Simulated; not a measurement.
# Mg2, a composed functional: a self-consistent calculation at fixed positions

Program: an electronic-structure code (development build), plane waves with its own PAW datasets. The cell is a known structure type with other elements put in, at an estimated volume. It was generated, and needn't be a real material.

## Input

Lengths are in Å, energies in eV and positions fractional. Keys for the starting density, mixing and convergence are left out.

```yaml
crystal:
  lattice:
    - [2.77514, 0.0, 0.0]
    - [-1.38757, 2.403344, 0.0]
    - [0.0, 0.0, 5.151656]
  atoms:
    - { symbol: Mg, position: [0.33333, 0.66667, 0.25] }
    - { symbol: Mg, position: [0.66666, 0.33333, 0.75] }
kpoints:
  mp_grid: { grid: [5, 5, 2], shift: [0, 0, 0] }
magnetization:
  spin_polarized: false
scf:
  occupations: { method: gaussian, width: 0.2702 }
hamiltonian:
  pseudopotentials: { kind: paw }
  xc:
    exchange: pbe
    correlation: pbe
    exx: { coeff: 0.227, omega: 0.213 }
basis:
  ecutwfc: 420
```

## Result

The hybrid ran on the mesh above. Its free energy and density were then corrected to a 7×7×4 mesh, by adding the change that a PBE run showed between the two meshes.

- Free energy: -3847.4322 eV per cell, -1923.7161 eV per atom (its zero depends on the PAW datasets)
- Valence electrons: 20
- k-points at the start of the run: 10
- Spin: not polarised

Electrons near each atom are the smooth valence density's integral over a sphere (radii in Å: Mg 1.40). The spheres may overlap, only waves up to 11 Å⁻¹ are summed, and the values aren't ionic charges.

| Atom | Electrons |
|---|---|
| Mg 1 | 9.20 |
| Mg 2 | 9.20 |

Long-wave Fourier components of the smooth valence density, as its integral over the cell times exp(-iG·r), in electrons:

| h k l | d, Å | Re | Im |
|---|---|---|---|
| 0 0 2 | 2.576 | -13.2 | 0.00 |
| 0 1 0 | 2.403 | -6.35 | 0.00 |
| 1 0 0 | 2.403 | -6.35 | 0.00 |
| 1 -1 0 | 2.403 | -6.35 | 0.00 |
| 0 1 1 | 2.178 | 10.4 | 0.00 |
| 0 1 -1 | 2.178 | -10.4 | 0.00 |
| 1 0 1 | 2.178 | -10.4 | 0.00 |
| 1 0 -1 | 2.178 | 10.4 | 0.00 |
| 1 -1 1 | 2.178 | 10.4 | 0.00 |
| 1 -1 -1 | 2.178 | -10.4 | 0.00 |
| 0 1 2 | 1.757 | 5.29 | 0.00 |
| 0 1 -2 | 1.757 | 5.29 | 0.00 |
| 1 0 2 | 1.757 | 5.29 | 0.00 |
| 1 0 -2 | 1.757 | 5.29 | 0.00 |

This state isn't known to be the ground state.
